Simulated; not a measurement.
# S2LaW, a composed functional: a self-consistent calculation at fixed positions

Program: an electronic-structure code (development build), plane waves with its own PAW datasets. The cell is a known structure type with other elements put in, at an estimated volume. It was generated, and needn't be a real material.

## Input

Lengths are in Å, energies in eV and positions fractional. Keys for the starting density, mixing and convergence are left out.

```yaml
crystal:
  lattice:
    - [4.012962, 0.0, 0.0]
    - [-2.006481, 3.475331, 0.0]
    - [-2.006481, 1.158444, 6.877547]
  atoms:
    - { symbol: S, position: [0.23718, 0.76282, 0.71154], spin: 0.0 }
    - { symbol: S, position: [0.76282, 0.23718, 0.28846], spin: 0.0 }
    - { symbol: La, position: [0.5, 0.5, 0.5], spin: 0.0 }
    - { symbol: W, position: [0.0, 0.0, 0.0], spin: 1.0 }
kpoints:
  mp_grid: { grid: [3, 3, 2], shift: [0, 0, 0] }
magnetization:
  spin_polarized: true
scf:
  occupations: { method: fermi_dirac }
hamiltonian:
  pseudopotentials: { kind: paw }
  xc: { preset: r2scan0, exx: 0.292 }
basis:
  ecutwfc: 500
```

## Result

The hybrid ran on the mesh above. Its free energy and density were then corrected to a 5×5×3 mesh, by adding the change that an r2SCAN run showed between the two meshes.

- Free energy: -18468.8052 eV per cell, -4617.2013 eV per atom (its zero depends on the PAW datasets)
- Valence electrons: 37
- Spin: collinear
- Total spin moment of the cell: about 5.0 μB

Electrons near each atom are the smooth valence density's integral over a sphere (radii in Å: S 1.32, La 1.40, W 1.40). The spheres may overlap, only waves up to 11 Å⁻¹ are summed, and the values aren't ionic charges. The spin moments are the program's own, from other spheres that don't overlap.

| Atom | Electrons | Spin moment, μB |
|---|---|---|
| S 1 | 5.49 | 0.07 |
| S 2 | 5.49 | 0.07 |
| La 3 | 8.30 | 0.07 |
| W 4 | 12.04 | 3.65 |

Long-wave Fourier components of the smooth valence density, as its integral over the cell times exp(-iG·r), in electrons:

| h k l | d, Å | Re | Im |
|---|---|---|---|
| 0 0 1 | 6.878 | 0.96 | 0.00 |
| 0 0 2 | 3.439 | 7.73 | 0.00 |
| 1 0 0 | 3.427 | 4.11 | 0.00 |
| 1 -1 -1 | 3.427 | 4.12 | 0.00 |
| 0 1 0 | 3.427 | 4.11 | 0.00 |
| 1 0 -1 | 3.293 | 6.61 | 0.00 |
| 0 1 1 | 3.293 | 6.61 | 0.00 |
| 1 -1 0 | 3.293 | 6.61 | 0.00 |
| 1 0 1 | 2.882 | 15.6 | 0.00 |
| 0 1 -1 | 2.882 | 15.6 | 0.00 |
| 1 -1 -2 | 2.882 | 15.6 | 0.00 |
| 0 1 2 | 2.658 | 5.05 | 0.00 |
| 1 0 -2 | 2.658 | 5.05 | 0.00 |
| 1 -1 1 | 2.658 | 5.02 | 0.00 |

This state isn't known to be the ground state.
